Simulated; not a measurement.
# Sc2Cd6Ga2Pt2Mn2, r2SCAN: a self-consistent calculation at fixed positions

Program: an electronic-structure code (development build), plane waves with its own PAW datasets. The cell is a stack of two films. It was generated, and needn't be a real material.

## Input

Lengths are in Å, energies in eV and positions fractional. Keys for the starting density, mixing and convergence are left out.

```yaml
crystal:
  lattice:
    - [4.706479, 0.09864, -0.002425]
    - [0.127917, 6.032698, -0.05185]
    - [-0.005187, -0.08554, 9.53273]
  atoms:
    - { symbol: Sc, position: [0.212467, 0.930611, 0.520131] }
    - { symbol: Sc, position: [0.688139, 0.913557, 0.102114] }
    - { symbol: Cd, position: [0.192395, 0.67771, 0.21598] }
    - { symbol: Cd, position: [0.706052, 0.665764, 0.414707] }
    - { symbol: Cd, position: [0.186492, 0.425711, 0.524386] }
    - { symbol: Cd, position: [0.705511, 0.18975, 0.426512] }
    - { symbol: Cd, position: [0.18964, 0.195385, 0.213053] }
    - { symbol: Cd, position: [0.680279, 0.433362, 0.103202] }
    - { symbol: Ga, position: [0.309916, 0.198039, 0.941266] }
    - { symbol: Ga, position: [0.350642, 0.715249, 0.715334] }
    - { symbol: Pt, position: [0.34, 0.732568, 0.941333] }
    - { symbol: Pt, position: [0.308676, 0.221887, 0.717671] }
    - { symbol: Mn, position: [0.821976, 0.461121, 0.823694] }
    - { symbol: Mn, position: [0.86079, 0.953193, 0.823563] }
kpoints:
  mp_grid: { grid: [4, 3, 2], shift: [0.0, 0.0, 0.0] }
magnetization:
  spin_polarized: false
scf:
  occupations: { method: fermi_dirac }
  lower_state_search: "off"
hamiltonian:
  pseudopotentials: { kind: paw }
  xc: r2scan
basis:
  ecutwfc: 500
```

## Result

- Free energy: -94346.1516 eV per cell, -6739.0108 eV per atom (its zero depends on the PAW datasets)
- Energy extrapolated to zero smearing: -94345.9177 eV per cell
- Valence electrons: 234
- k-points at the start of the run: 14
- Spin: not polarised

Electrons near each atom are the smooth valence density's integral over a sphere (radii in Å: Sc 1.40, Cd 1.40, Ga 1.40, Pt 1.40, Mn 1.40). The spheres may overlap, only waves up to 11 Å⁻¹ are summed, and the values aren't ionic charges.

| Atom | Electrons |
|---|---|
| Sc 1 | 9.69 |
| Sc 2 | 9.61 |
| Cd 3 | 18.88 |
| Cd 4 | 18.83 |
| Cd 5 | 19.17 |
| Cd 6 | 18.80 |
| Cd 7 | 18.85 |
| Cd 8 | 18.89 |
| Ga 9 | 12.49 |
| Ga 10 | 12.62 |
| Pt 11 | 17.24 |
| Pt 12 | 17.40 |
| Mn 13 | 14.00 |
| Mn 14 | 14.06 |

Long-wave Fourier components of the smooth valence density, as its integral over the cell times exp(-iG·r), in electrons:

| h k l | d, Å | Re | Im |
|---|---|---|---|
| 0 0 1 | 9.532 | 3.55 | -3.67 |
| 0 1 0 | 6.028 | -18.1 | -7.35 |
| 0 1 -1 | 5.136 | 3.33 | 0.26 |
| 0 1 1 | 5.055 | 4.66 | 15.8 |
| 0 0 2 | 4.766 | -0.67 | 9.35 |
| 1 0 0 | 4.703 | -8.73 | -23.4 |
| 1 0 -1 | 4.219 | -20.3 | 2.92 |
| 1 0 1 | 4.217 | 4.64 | -3.61 |
| 1 1 0 | 3.786 | -0.71 | -9.79 |
| 0 1 -2 | 3.771 | 2.22 | -10.2 |
| 0 1 2 | 3.707 | -14.0 | 7.95 |
| 1 -1 0 | 3.635 | 4.81 | -0.47 |
| 1 1 -1 | 3.533 | 12.3 | -7.42 |
| 1 1 1 | 3.505 | 11.1 | -16.1 |

This state isn't known to be the ground state.
